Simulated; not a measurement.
# Am2Br2O2, PBE +U: a self-consistent calculation at fixed positions

Program: an electronic-structure code (development build), plane waves with its own PAW datasets. The cell matches entry 1530991 of the Crystallography Open Database, at 1.033 times its volume per atom.

## Input

Lengths are in Å, energies in eV and positions fractional. Keys for the starting density, mixing and convergence are left out.

```yaml
crystal:
  lattice:
    - [4.024866, 0.0, 0.0]
    - [0.0, 4.024866, 0.0]
    - [0.0, 0.0, 7.726287]
  symmetry: { detect: false, time_reversal: true }
  atoms:
    - { symbol: Am, position: [0.0, 0.5, 0.1789] }
    - { symbol: Am, position: [0.5, 0.0, 0.8211] }
    - { symbol: Br, position: [0.0, 0.5, 0.6183] }
    - { symbol: Br, position: [0.5, 0.0, 0.3817] }
    - { symbol: O, position: [0.0, 0.0, 0.0] }
    - { symbol: O, position: [0.5, 0.5, 0.0] }
kpoints:
  mp_grid: { grid: [5, 5, 3], shift: [0.5, 0.5, 0.0] }
magnetization:
  spin_polarized: false
scf:
  occupations: { method: fermi_dirac }
hamiltonian:
  pseudopotentials: { kind: paw }
  xc: pbe
  hubbard:
    projectors: all-electron-ortho-atomic
    sites: [{ species: Am, l: f, u_eff: 3.96 }]
basis:
  ecutwfc: 420
```

## Result

- Free energy: -37929.7464 eV per cell, -6321.6244 eV per atom (its zero depends on the PAW datasets)
- Energy extrapolated to zero smearing: -37929.7464 eV per cell
- Valence electrons: 60
- k-points at the start of the run: 38
- Spin: not polarised

Electrons near each atom are the smooth valence density's integral over a sphere (radii in Å: Am 1.40, Br 1.40, O 0.95). The spheres may overlap, only waves up to 11 Å⁻¹ are summed, and the values aren't ionic charges.

| Atom | Electrons |
|---|---|
| Am 1 | 14.17 |
| Am 2 | 14.17 |
| Br 3 | 6.12 |
| Br 4 | 6.12 |
| O 5 | 5.64 |
| O 6 | 5.64 |

Eigenvalues of the Hubbard occupation matrices (for one spin):

- Am 1 5f: 0.02 0.03 0.03 0.05 0.99 0.99 1.00
- Am 2 5f: 0.02 0.03 0.03 0.05 0.99 0.99 1.00

Long-wave Fourier components of the smooth valence density, as the integral over the cell of the density times exp(-iG·r), in electrons:

| h k l | d, Å | Re | Im |
|---|---|---|---|
| 0 0 1 | 7.726 | 15.5 | 0.00 |
| 0 0 2 | 3.863 | -2.46 | 0.00 |
| 0 1 1 | 3.570 | 0.01 | 13.1 |
| 0 1 -1 | 3.570 | 0.00 | -13.1 |
| 1 0 1 | 3.570 | 0.00 | -13.2 |
| 1 0 -1 | 3.570 | 0.00 | 13.2 |
| 1 1 0 | 2.846 | -12.6 | 0.00 |
| 1 -1 0 | 2.846 | -12.6 | 0.00 |
| 0 1 2 | 2.787 | 0.01 | 17.2 |
| 0 1 -2 | 2.787 | -0.01 | -17.2 |
| 1 0 2 | 2.787 | 0.00 | -17.2 |
| 1 0 -2 | 2.787 | 0.00 | 17.2 |
| 1 1 1 | 2.671 | 5.23 | 0.01 |
| 1 1 -1 | 2.671 | 5.24 | 0.01 |

This state isn't known to be the ground state.
